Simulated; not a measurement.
# Se4Pt2Rb4, a composed functional: a self-consistent calculation at fixed positions

Program: an electronic-structure code (development build), plane waves with its own PAW datasets. The cell is a slab in vacuum. It was generated, and needn't be a real material.

## Input

Lengths are in Å, energies in eV and positions fractional. Keys for the starting density, mixing and convergence are left out.

```yaml
crystal:
  lattice:
    - [6.748171, 0.0, 0.0]
    - [-1.060225, -3.555899, 0.0]
    - [0.0, 0.0, 23.478711]
  atoms:
    - { symbol: Se, position: [0.978192, 0.20701, 0.181931] }
    - { symbol: Se, position: [0.306853, 0.83351, 0.446592] }
    - { symbol: Se, position: [0.2892, 0.370722, 0.078781] }
    - { symbol: Se, position: [0.582057, 0.988042, 0.333044] }
    - { symbol: Pt, position: [0.144238, 0.788213, 0.124286] }
    - { symbol: Pt, position: [0.450958, 0.407077, 0.392195] }
    - { symbol: Rb, position: [0.76361, 0.114639, 0.048675] }
    - { symbol: Rb, position: [0.024873, 0.694639, 0.304194] }
    - { symbol: Rb, position: [0.555195, 0.497738, 0.212983] }
    - { symbol: Rb, position: [0.827888, 0.113608, 0.470176] }
kpoints:
  mp_grid: { grid: [3, 5, 1], shift: [0.5, 0.5, 0.0] }
magnetization:
  spin_polarized: false
scf:
  occupations: { method: fermi_dirac, width: 0.0345 }
  lower_state_search: "off"
hamiltonian:
  pseudopotentials: { kind: paw }
  xc: { exchange: { slater: 0.68, rpw86: 0.32 }, correlation: lyp }
basis:
  ecutwfc: 420
```

## Result

- Free energy: -58891.2083 eV per cell, -5889.1208 eV per atom (its zero depends on the PAW datasets)
- Energy extrapolated to zero smearing: -58891.2083 eV per cell
- Valence electrons: 136
- k-points at the start of the run: 8
- Spin: not polarised

Electrons near each atom are the smooth valence density's integral over a sphere (radii in Å: Se 1.40, Pt 1.40, Rb 1.40). The spheres may overlap, only waves up to 11 Å⁻¹ are summed, and the values aren't ionic charges.

| Atom | Electrons |
|---|---|
| Se 1 | 15.10 |
| Se 2 | 15.13 |
| Se 3 | 15.30 |
| Se 4 | 15.16 |
| Pt 5 | 17.19 |
| Pt 6 | 17.12 |
| Rb 7 | 7.43 |
| Rb 8 | 7.44 |
| Rb 9 | 7.45 |
| Rb 10 | 7.43 |

Long-wave Fourier components of the smooth valence density, as the integral over the cell of the density times exp(-iG·r), in electrons:

| h k l | d, Å | Re | Im |
|---|---|---|---|
| 0 0 1 | 23.479 | -4.76 | -86.1 |
| 0 0 2 | 11.739 | 7.23 | -2.27 |
| 0 0 3 | 7.826 | -10.6 | -50.7 |
| 1 0 0 | 6.467 | -8.02 | -21.4 |
| 1 0 1 | 6.235 | 15.9 | -3.04 |
| 1 0 -1 | 6.235 | 36.4 | -8.76 |
| 0 0 4 | 5.870 | -28.2 | 5.75 |
| 1 0 2 | 5.664 | -20.0 | -51.6 |
| 1 0 -2 | 5.664 | 4.03 | 23.2 |
| 1 0 3 | 4.985 | -58.2 | 27.5 |
| 1 0 -3 | 4.985 | 1.75 | -0.25 |
| 0 0 5 | 4.696 | -4.97 | -2.42 |
| 1 0 4 | 4.346 | 12.7 | 27.1 |
| 1 0 -4 | 4.346 | 2.43 | 13.4 |

This state isn't known to be the ground state.
